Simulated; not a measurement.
# Si3Hf2, PBE: a self-consistent calculation at fixed positions

Program: an electronic-structure code (development build), plane waves with its own PAW datasets. The cell is a crystal's, with a point defect. It was generated, and needn't be a real material.

## Input

Lengths are in Å, energies in eV and positions fractional. Keys for the starting density, mixing and convergence are left out.

```yaml
crystal:
  lattice:
    - [3.654468, 0.014857, 0.02244]
    - [1.797758, -7.250536, 0.027279]
    - [-0.022251, 0.008026, -3.535155]
  atoms:
    - { symbol: Si, position: [0.566917, 0.869994, 0.240543] }
    - { symbol: Hf, position: [0.047846, 0.801974, 0.765372] }
    - { symbol: Hf, position: [0.88344, 0.222085, 0.253745] }
    - { symbol: Si, position: [0.763197, 0.495224, 0.739521] }
    - { symbol: Si, position: [0.254388, 0.50218, 0.252773] }
kpoints:
  mp_grid: { grid: [5, 3, 5], shift: [0.5, 0.5, 0.0] }
magnetization:
  spin_polarized: false
scf:
  occupations: { method: fermi_dirac }
  lower_state_search: "off"
hamiltonian:
  pseudopotentials: { kind: paw }
  xc: pbe
basis:
  ecutwfc: 420
```

## Result

- Free energy: -33350.8676 eV per cell, -6670.1735 eV per atom (its zero depends on the PAW datasets)
- Energy extrapolated to zero smearing: -33350.8197 eV per cell
- Valence electrons: 64
- k-points at the start of the run: 38
- Spin: not polarised

Electrons near each atom are the smooth valence density's integral over a sphere (radii in Å: Si 1.40, Hf 1.40). The spheres may overlap, only waves up to 11 Å⁻¹ are summed, and the values aren't ionic charges.

| Atom | Electrons |
|---|---|
| Si 1 | 3.59 |
| Hf 2 | 24.28 |
| Hf 3 | 23.91 |
| Si 4 | 3.64 |
| Si 5 | 3.60 |

Long-wave Fourier components of the smooth valence density, as its integral over the cell times exp(-iG·r), in electrons:

| h k l | d, Å | Re | Im |
|---|---|---|---|
| 0 1 0 | 7.258 | 7.60 | 1.47 |
| 0 2 0 | 3.629 | -30.5 | 7.12 |
| 1 0 0 | 3.550 | 31.2 | 7.83 |
| 1 1 0 | 3.537 | 24.7 | 3.17 |
| 0 0 1 | 3.535 | 1.38 | -1.62 |
| 0 1 -1 | 3.184 | 34.4 | 0.36 |
| 0 1 1 | 3.172 | -33.0 | 3.93 |
| 1 -1 0 | 2.928 | -9.11 | -1.74 |
| 1 2 0 | 2.905 | -18.3 | -2.00 |
| 0 2 -1 | 2.538 | 13.0 | -1.19 |
| 0 2 1 | 2.526 | -14.8 | 3.28 |
| 1 0 -1 | 2.519 | -12.7 | -4.34 |
| 1 1 -1 | 2.517 | 21.3 | 4.16 |
| 1 0 1 | 2.491 | 14.8 | 2.89 |

This state isn't known to be the ground state.
